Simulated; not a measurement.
# F6Br2, PBE: a self-consistent calculation at fixed positions

Program: an electronic-structure code (development build), plane waves with its own PAW datasets. The cell is a slab in vacuum. It was generated, and needn't be a real material.

## Input

Lengths are in Å, energies in eV and positions fractional. Keys for the starting density, mixing and convergence are left out.

```yaml
crystal:
  lattice:
    - [4.478254, 0.0, 0.0]
    - [-1.375382, -4.255882, 0.0]
    - [0.0, 0.0, 18.027391]
  atoms:
    - { symbol: F, position: [0.883769, 0.125583, 0.20286] }
    - { symbol: F, position: [0.11327, 0.877279, 0.017663] }
    - { symbol: F, position: [0.42399, 0.529795, 0.112017] }
    - { symbol: F, position: [0.563352, 0.419811, 0.296667] }
    - { symbol: F, position: [0.745397, 0.231784, 0.079936] }
    - { symbol: F, position: [0.215551, 0.748112, 0.253729] }
    - { symbol: Br, position: [0.615205, 0.306688, 0.163395] }
    - { symbol: Br, position: [0.340649, 0.659488, 0.352375] }
kpoints:
  mp_grid: { grid: [4, 4, 1], shift: [0.5, 0.0, 0.0] }
magnetization:
  spin_polarized: false
scf:
  occupations: { method: fermi_dirac }
  lower_state_search: "off"
hamiltonian:
  pseudopotentials: { kind: paw }
  xc: pbe
basis:
  ecutwfc: 420
```

## Result

- Free energy: -10402.4534 eV per cell, -1300.3067 eV per atom (its zero depends on the PAW datasets)
- Energy extrapolated to zero smearing: -10402.2562 eV per cell
- Valence electrons: 56
- k-points at the start of the run: 8
- Spin: not polarised

Electrons near each atom are the smooth valence density's integral over a sphere (radii in Å: F 0.96, Br 1.40). The spheres may overlap, only waves up to 11 Å⁻¹ are summed, and the values aren't ionic charges.

| Atom | Electrons |
|---|---|
| F 1 | 6.70 |
| F 2 | 6.36 |
| F 3 | 6.68 |
| F 4 | 6.59 |
| F 5 | 6.69 |
| F 6 | 6.55 |
| Br 7 | 7.38 |
| Br 8 | 6.01 |

Long-wave Fourier components of the smooth valence density, as its integral over the cell times exp(-iG·r), in electrons:

| h k l | d, Å | Re | Im |
|---|---|---|---|
| 0 0 1 | 18.027 | 17.8 | -40.0 |
| 0 0 2 | 9.014 | -11.3 | -13.1 |
| 0 0 3 | 6.009 | 3.68 | -1.50 |
| 0 0 4 | 4.507 | 1.91 | -9.73 |
| 1 0 0 | 4.261 | -5.95 | -1.10 |
| 0 1 0 | 4.256 | -5.67 | -2.06 |
| 1 0 1 | 4.147 | 3.43 | 10.2 |
| 1 0 -1 | 4.147 | 2.67 | -3.86 |
| 0 1 1 | 4.142 | 0.85 | 2.42 |
| 0 1 -1 | 4.142 | 6.78 | -11.6 |
| 1 0 2 | 3.852 | 12.6 | -1.43 |
| 1 0 -2 | 3.852 | -2.91 | -0.11 |
| 0 1 2 | 3.849 | -4.37 | -0.07 |
| 0 1 -2 | 3.849 | 15.6 | 3.58 |

This state isn't known to be the ground state.
